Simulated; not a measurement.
# TmO3V, PBE +U: a self-consistent calculation at fixed positions

Program: an electronic-structure code (development build), plane waves with its own PAW datasets. The cell is a known structure type with other elements put in, at an estimated volume. It was generated, and needn't be a real material.

## Input

Lengths are in Å, energies in eV and positions fractional. Keys for the starting density, mixing and convergence are left out.

```yaml
crystal:
  lattice:
    - [3.76269226, 0.0, 0.0]
    - [0.0, 3.76269226, 0.0]
    - [0.0, 0.0, 3.76269226]
  atoms:
    - { symbol: Tm, position: [0.0, 0.0, 0.0] }
    - { symbol: O, position: [0.5, 0.5, 0.0] }
    - { symbol: O, position: [0.0, 0.5, 0.5] }
    - { symbol: O, position: [0.5, 0.0, 0.5] }
    - { symbol: V, position: [0.5, 0.5, 0.5] }
kpoints:
  mp_grid: { grid: [5, 5, 5], shift: [0.0, 0.0, 0.0] }
magnetization:
  spin_polarized: true
scf:
  occupations: { method: fermi_dirac }
hamiltonian:
  pseudopotentials: { kind: paw }
  xc: pbe
  hubbard:
    projectors: all-electron-ortho-atomic
    sites: [{ species: V, l: d, u_eff: 5.95 }, { species: O, l: p, u_eff: 0.0 }]
    v: [{ species: [V, O], l: [d, p], v: 0.92, r_cut: 2.258 }]
basis:
  ecutwfc: 420
```

## Result

- Free energy: -17528.2064 eV per cell, -3505.6413 eV per atom (its zero depends on the PAW datasets)
- Energy extrapolated to zero smearing: -17528.0992 eV per cell
- Valence electrons: 54
- k-points at the start of the run: 63 (the crystal's symmetry wasn't imposed)
- Spin: collinear
- Total spin moment of the cell: about 0.0 μB

Electrons near each atom are the smooth valence density's integral over a sphere (radii in Å: Tm 1.40, O 0.95, V 1.40). The spheres may overlap, only waves up to 11 Å⁻¹ are summed, and the values aren't ionic charges. The spin moments are the program's own, from other spheres that don't overlap.

| Atom | Electrons | Spin moment, μB |
|---|---|---|
| Tm 1 | 20.76 | 1.42 |
| O 2 | 5.82 | 0.04 |
| O 3 | 5.83 | 0.00 |
| O 4 | 5.82 | 0.04 |
| V 5 | 13.97 | -1.14 |

Long-wave Fourier components of the smooth valence density, as the integral over the cell of the density times exp(-iG·r), in electrons:

| h k l | d, Å | Re | Im |
|---|---|---|---|
| 0 0 1 | 3.763 | 3.09 | 0.00 |
| 0 1 0 | 3.763 | 3.09 | 0.00 |
| 1 0 0 | 3.763 | 3.12 | 0.00 |
| 0 1 1 | 2.661 | 17.9 | 0.00 |
| 0 1 -1 | 2.661 | 18.1 | 0.00 |
| 1 0 1 | 2.661 | 18.0 | 0.00 |
| 1 0 -1 | 2.661 | 18.0 | 0.00 |
| 1 1 0 | 2.661 | 18.0 | 0.00 |
| 1 -1 0 | 2.661 | 18.0 | 0.00 |
| 1 1 1 | 2.172 | 16.6 | 0.00 |
| 1 1 -1 | 2.172 | 16.5 | 0.00 |
| 1 -1 1 | 2.172 | 16.5 | 0.00 |
| 1 -1 -1 | 2.172 | 16.6 | 0.00 |
| 0 0 2 | 1.881 | 24.6 | 0.00 |

This state isn't known to be the ground state. An open f shell has many self-consistent states, and a run often ends in a higher one.
